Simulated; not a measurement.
# CaZn2Bi2, PBE: a self-consistent calculation at fixed positions

Program: an electronic-structure code (development build), plane waves with its own PAW datasets. The cell is a known structure type with other elements put in, then strained and with its atoms displaced. It was generated, and needn't be a real material.

## Input

Lengths are in Å, energies in eV and positions fractional. Keys for the starting density, mixing and convergence are left out.

```yaml
crystal:
  lattice:
    - [4.662273, 0.038993, 0.062668]
    - [-2.297368, 4.184219, 0.03203]
    - [0.101508, 0.118513, 7.693348]
  atoms:
    - { symbol: Ca, position: [0.989813, 0.995583, 0.003611] }
    - { symbol: Zn, position: [0.325249, 0.665564, 0.634054] }
    - { symbol: Zn, position: [0.666592, 0.340525, 0.371279] }
    - { symbol: Bi, position: [0.320221, 0.656716, 0.238374] }
    - { symbol: Bi, position: [0.663748, 0.340935, 0.761531] }
kpoints:
  mp_grid: { grid: [5, 4, 3], shift: [0.0, 0.5, 0.5] }
magnetization:
  spin_polarized: false
scf:
  occupations: { method: fermi_dirac }
  lower_state_search: "off"
hamiltonian:
  pseudopotentials: { kind: paw }
  xc: pbe
basis:
  ecutwfc: 420
```

## Result

- Free energy: -33249.2485 eV per cell, -6649.8497 eV per atom (its zero depends on the PAW datasets)
- Energy extrapolated to zero smearing: -33249.2379 eV per cell
- Valence electrons: 64
- k-points at the start of the run: 30
- Spin: not polarised

Electrons near each atom are the smooth valence density's integral over a sphere (radii in Å: Ca 1.40, Zn 1.40, Bi 1.40). The spheres may overlap, only waves up to 11 Å⁻¹ are summed, and the values aren't ionic charges.

| Atom | Electrons |
|---|---|
| Ca 1 | 8.37 |
| Zn 2 | 10.96 |
| Zn 3 | 10.96 |
| Bi 4 | 12.93 |
| Bi 5 | 12.92 |

Long-wave Fourier components of the smooth valence density, as its integral over the cell times exp(-iG·r), in electrons:

| h k l | d, Å | Re | Im |
|---|---|---|---|
| 0 0 1 | 7.689 | -4.45 | 0.05 |
| 0 1 0 | 4.202 | -14.8 | 0.31 |
| 1 0 0 | 4.103 | -12.2 | -0.30 |
| 1 -1 0 | 4.049 | -12.7 | -0.61 |
| 0 0 2 | 3.844 | -14.5 | -0.27 |
| 0 1 1 | 3.735 | 16.8 | 0.34 |
| 1 0 1 | 3.678 | 6.86 | -0.47 |
| 0 1 -1 | 3.641 | 7.85 | 0.17 |
| 1 -1 1 | 3.595 | 16.6 | 0.62 |
| 1 -1 -1 | 3.570 | 7.09 | 0.74 |
| 1 0 -1 | 3.564 | 16.1 | 1.08 |
| 0 1 2 | 2.880 | 30.0 | -0.79 |
| 1 0 2 | 2.860 | -3.24 | 0.47 |
| 1 -1 2 | 2.799 | 28.6 | 0.50 |

This state isn't known to be the ground state.
